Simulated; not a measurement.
# F2Si4N4, r2SCAN: a self-consistent calculation at fixed positions

Program: an electronic-structure code (development build), plane waves with its own PAW datasets. The cell is a known structure type with other elements put in, then strained and with its atoms displaced. It was generated, and needn't be a real material.

## Input

Lengths are in Å, energies in eV and positions fractional. Keys for the starting density, mixing and convergence are left out.

```yaml
crystal:
  lattice:
    - [4.281329, 2.596723, 0.06927]
    - [4.371389, -2.742864, 0.058226]
    - [-0.06952, -0.009771, -4.857673]
  atoms:
    - { symbol: F, position: [0.219019, 0.791668, 0.778338] }
    - { symbol: F, position: [0.773258, 0.224595, 0.268268] }
    - { symbol: Si, position: [0.316088, 0.036543, 0.708759] }
    - { symbol: Si, position: [0.673131, 0.970208, 0.182771] }
    - { symbol: Si, position: [0.952395, 0.695062, 0.701914] }
    - { symbol: Si, position: [0.023108, 0.326219, 0.20949] }
    - { symbol: "N", position: [0.347676, 0.088796, 0.35492] }
    - { symbol: "N", position: [0.655107, 0.918867, 0.868284] }
    - { symbol: "N", position: [0.923026, 0.657161, 0.362477] }
    - { symbol: "N", position: [0.10175, 0.335916, 0.866515] }
kpoints:
  mp_grid: { grid: [4, 4, 4], shift: [0.0, 0.5, 0.5] }
magnetization:
  spin_polarized: false
scf:
  occupations: { method: fermi_dirac }
  lower_state_search: "off"
hamiltonian:
  pseudopotentials: { kind: paw }
  xc: r2scan
basis:
  ecutwfc: 500
```

## Result

- Free energy: -5716.1222 eV per cell, -571.6122 eV per atom (its zero depends on the PAW datasets)
- Energy extrapolated to zero smearing: -5716.0568 eV per cell
- Valence electrons: 50
- k-points at the start of the run: 32
- Spin: not polarised

Electrons near each atom are the smooth valence density's integral over a sphere (radii in Å: F 0.96, Si 1.40, N 1.02). The spheres may overlap, only waves up to 11 Å⁻¹ are summed, and the values aren't ionic charges.

| Atom | Electrons |
|---|---|
| F 1 | 6.98 |
| F 2 | 6.97 |
| Si 3 | 6.72 |
| Si 4 | 6.68 |
| Si 5 | 6.21 |
| Si 6 | 6.56 |
| N 7 | 5.42 |
| N 8 | 5.64 |
| N 9 | 5.41 |
| N 10 | 5.39 |

Long-wave Fourier components of the smooth valence density, as its integral over the cell times exp(-iG·r), in electrons:

| h k l | d, Å | Re | Im |
|---|---|---|---|
| 0 0 1 | 4.856 | 0.96 | -0.29 |
| 0 1 0 | 4.612 | 7.90 | -0.40 |
| 1 0 0 | 4.474 | 6.65 | -0.23 |
| 1 1 0 | 4.323 | -7.91 | 0.29 |
| 0 1 -1 | 3.363 | 11.2 | -1.45 |
| 0 1 1 | 3.325 | -9.84 | 0.23 |
| 1 0 -1 | 3.322 | -10.9 | 0.21 |
| 1 1 -1 | 3.277 | -0.57 | -0.19 |
| 1 0 1 | 3.260 | 10.1 | 0.44 |
| 1 1 1 | 3.183 | 0.30 | 0.07 |
| 1 -1 0 | 2.669 | -10.2 | -0.70 |
| 1 2 0 | 2.573 | -4.43 | 0.22 |
| 2 1 0 | 2.501 | -4.74 | 0.62 |
| 0 0 2 | 2.428 | -12.1 | 13.3 |

This state isn't known to be the ground state.
